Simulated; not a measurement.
# Ca2S2, LDA: a self-consistent calculation at fixed positions

Program: an electronic-structure code (development build), plane waves with its own PAW datasets. The cell is strained, with displaced atoms. It was generated, and needn't be a real material.

## Input

Lengths are in Å, energies in eV and positions fractional. Keys for the starting density, mixing and convergence are left out.

```yaml
crystal:
  lattice:
    - [-2.80299, -0.026102, 2.804977]
    - [2.816482, 0.003161, 2.818469]
    - [0.029263, 5.64412, -0.022941]
  atoms:
    - { symbol: Ca, position: [0.985731, 0.000253, 0.976706] }
    - { symbol: Ca, position: [0.501597, 0.550903, 0.487879] }
    - { symbol: S, position: [0.988866, 0.027958, 0.523808] }
    - { symbol: S, position: [0.490748, 0.490641, 0.00403] }
kpoints:
  mp_grid: { grid: [5, 5, 3], shift: [0.0, 0.5, 0.0] }
magnetization:
  spin_polarized: false
scf:
  occupations: { method: cold, width: 0.1266 }
  lower_state_search: "off"
hamiltonian:
  pseudopotentials: { kind: paw }
  xc: lda
basis:
  ecutwfc: 420
```

## Result

- Free energy: -5293.1780 eV per cell, -1323.2945 eV per atom (its zero depends on the PAW datasets)
- Energy extrapolated to zero smearing: -5293.1780 eV per cell
- Valence electrons: 32
- k-points at the start of the run: 38
- Spin: not polarised

Electrons near each atom are the smooth valence density's integral over a sphere (radii in Å: Ca 1.40, S 1.32). The spheres may overlap, only waves up to 11 Å⁻¹ are summed, and the values aren't ionic charges.

| Atom | Electrons |
|---|---|
| Ca 1 | 8.56 |
| Ca 2 | 8.52 |
| S 3 | 5.40 |
| S 4 | 5.38 |

Long-wave Fourier components of the smooth valence density, as its integral over the cell times exp(-iG·r), in electrons:

| h k l | d, Å | Re | Im |
|---|---|---|---|
| 0 0 1 | 5.644 | 0.00 | 1.19 |
| 0 1 0 | 3.985 | 0.30 | 1.24 |
| 1 0 0 | 3.965 | -0.02 | 0.74 |
| 1 0 -1 | 3.265 | 5.90 | -1.82 |
| 0 1 1 | 3.257 | 5.76 | 0.31 |
| 0 1 -1 | 3.253 | 5.33 | -3.41 |
| 1 0 1 | 3.225 | 5.69 | 1.95 |
| 0 0 2 | 2.822 | 15.1 | 1.48 |
| 1 1 0 | 2.812 | 15.1 | -1.21 |
| 1 -1 0 | 2.810 | 15.0 | 2.68 |
| 1 -1 -1 | 2.526 | 0.26 | -2.04 |
| 1 1 -1 | 2.525 | 0.36 | 1.77 |
| 1 1 1 | 2.508 | 0.07 | 2.91 |
| 1 -1 1 | 2.505 | 0.22 | -0.88 |

This state isn't known to be the ground state.
